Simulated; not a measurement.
# O6Sr2Re, a composed functional: a self-consistent calculation at fixed positions

Program: an electronic-structure code (development build), plane waves with its own PAW datasets. The cell is a crystal's, with a point defect. It was generated, and needn't be a real material.

## Input

Lengths are in Å, energies in eV and positions fractional. Keys for the starting density, mixing and convergence are left out.

```yaml
crystal:
  lattice:
    - [0.005115, 4.034212, 4.023353]
    - [3.980404, 0.007133, 4.021335]
    - [3.930272, 3.982062, 0.057265]
  atoms:
    - { symbol: O, position: [0.750471, 0.254055, 0.238973] }
    - { symbol: O, position: [0.239265, 0.763873, 0.244025] }
    - { symbol: O, position: [0.244288, 0.758345, 0.732683] }
    - { symbol: O, position: [0.778089, 0.233103, 0.726105] }
    - { symbol: O, position: [0.227242, 0.256181, 0.785455] }
    - { symbol: O, position: [0.741578, 0.754902, 0.240038] }
    - { symbol: Sr, position: [0.2306, 0.276821, 0.258853] }
    - { symbol: Sr, position: [0.744324, 0.709179, 0.76512] }
    - { symbol: Re, position: [0.990148, 0.012358, 0.99767] }
kpoints:
  mp_grid: { grid: [4, 4, 4], shift: [0.0, 0.0, 0.0] }
magnetization:
  spin_polarized: false
scf:
  occupations: { method: tetrahedron }
  lower_state_search: "off"
hamiltonian:
  pseudopotentials: { kind: paw }
  xc: { exchange: { rpw86: 0.56, b88: 0.44 }, correlation: pbesol }
basis:
  ecutwfc: 420
```

## Result

- Free energy: -21535.2308 eV per cell, -2392.8034 eV per atom (its zero depends on the PAW datasets)
- Valence electrons: 71
- k-points at the start of the run: 36
- Spin: not polarised

Electrons near each atom are the smooth valence density's integral over a sphere (radii in Å: O 0.95, Sr 1.40, Re 1.40). The spheres may overlap, only waves up to 11 Å⁻¹ are summed, and the values aren't ionic charges.

| Atom | Electrons |
|---|---|
| O 1 | 5.62 |
| O 2 | 5.58 |
| O 3 | 5.52 |
| O 4 | 5.61 |
| O 5 | 5.62 |
| O 6 | 5.55 |
| Sr 7 | 8.00 |
| Sr 8 | 8.00 |
| Re 9 | 14.25 |

Long-wave Fourier components of the smooth valence density, as its integral over the cell times exp(-iG·r), in electrons:

| h k l | d, Å | Re | Im |
|---|---|---|---|
| 1 1 1 | 4.626 | 11.2 | 0.06 |
| 1 0 0 | 4.618 | 13.5 | 0.70 |
| 0 1 0 | 4.616 | 9.13 | -0.97 |
| 0 0 1 | 4.538 | 11.8 | -0.06 |
| 1 0 1 | 4.004 | 8.13 | 1.60 |
| 1 1 0 | 3.993 | 8.51 | -2.99 |
| 0 1 1 | 3.952 | 8.14 | -0.88 |
| 2 1 1 | 2.849 | 7.53 | 1.63 |
| 1 -1 0 | 2.829 | 7.34 | 2.55 |
| 1 2 1 | 2.829 | 6.91 | 0.86 |
| 0 1 -1 | 2.807 | 7.12 | -0.44 |
| 1 1 2 | 2.797 | 7.25 | -3.49 |
| 1 0 -1 | 2.789 | 7.33 | -0.46 |
| 2 0 1 | 2.425 | 3.95 | 0.83 |

This state isn't known to be the ground state.
